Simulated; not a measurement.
# Ba4Zr4Zn2, PBE: a self-consistent calculation at fixed positions

Program: an electronic-structure code (development build), plane waves with its own PAW datasets. The cell is a known structure type with other elements put in, then strained and with its atoms displaced. It was generated, and needn't be a real material.

## Input

Lengths are in Å, energies in eV and positions fractional. Keys for the starting density, mixing and convergence are left out.

```yaml
crystal:
  lattice:
    - [-0.005425, 0.019572, 6.581899]
    - [6.686768, -3.403409, 3.275329]
    - [6.672126, 3.363975, -3.286345]
  atoms:
    - { symbol: Ba, position: [0.283739, 0.077082, 0.647991] }
    - { symbol: Ba, position: [0.675621, 0.948996, 0.33028] }
    - { symbol: Ba, position: [0.211696, 0.66143, 0.082799] }
    - { symbol: Ba, position: [0.800814, 0.340884, 0.920901] }
    - { symbol: Zr, position: [0.284038, 0.825213, 0.427555] }
    - { symbol: Zr, position: [0.69812, 0.194794, 0.595915] }
    - { symbol: Zr, position: [0.208783, 0.38642, 0.815454] }
    - { symbol: Zr, position: [0.813126, 0.584123, 0.187536] }
    - { symbol: Zn, position: [0.249034, 0.498848, 0.502031] }
    - { symbol: Zn, position: [0.75148, 0.516698, 0.481912] }
kpoints:
  mp_grid: { grid: [4, 3, 3], shift: [0.0, 0.5, 0.0] }
magnetization:
  spin_polarized: false
scf:
  occupations: { method: gaussian, width: 0.1625 }
  lower_state_search: "off"
hamiltonian:
  pseudopotentials: { kind: paw }
  xc: pbe
basis:
  ecutwfc: 420
```

## Result

- Free energy: -47161.8734 eV per cell, -4716.1873 eV per atom (its zero depends on the PAW datasets)
- Energy extrapolated to zero smearing: -47161.7494 eV per cell
- Valence electrons: 112
- k-points at the start of the run: 19
- Spin: not polarised

Electrons near each atom are the smooth valence density's integral over a sphere (radii in Å: Ba 1.40, Zr 1.40, Zn 1.40). The spheres may overlap, only waves up to 11 Å⁻¹ are summed, and the values aren't ionic charges.

| Atom | Electrons |
|---|---|
| Ba 1 | 7.54 |
| Ba 2 | 7.49 |
| Ba 3 | 7.50 |
| Ba 4 | 7.53 |
| Zr 5 | 10.02 |
| Zr 6 | 10.08 |
| Zr 7 | 10.11 |
| Zr 8 | 10.11 |
| Zn 9 | 11.78 |
| Zn 10 | 11.73 |

Long-wave Fourier components of the smooth valence density, as its integral over the cell times exp(-iG·r), in electrons:

| h k l | d, Å | Re | Im |
|---|---|---|---|
| 0 1 1 | 6.679 | 25.6 | 0.13 |
| 0 1 0 | 6.065 | -24.2 | -1.99 |
| 0 0 1 | 6.036 | -26.1 | -0.60 |
| 1 0 -1 | 5.908 | -0.75 | 1.96 |
| 1 1 0 | 5.900 | -2.22 | -1.34 |
| 1 0 0 | 4.739 | 0.46 | -1.32 |
| 1 1 -1 | 4.711 | -0.21 | -0.56 |
| 1 -1 -1 | 3.875 | 10.3 | -0.61 |
| 1 1 1 | 3.855 | -8.37 | 1.57 |
| 1 2 0 | 3.855 | 11.5 | 1.42 |
| 1 0 -2 | 3.844 | -5.71 | -2.75 |
| 0 2 1 | 3.733 | -21.3 | -3.87 |
| 0 1 2 | 3.713 | -15.7 | 1.41 |
| 1 -1 -2 | 3.691 | -1.69 | -2.58 |

This state isn't known to be the ground state.
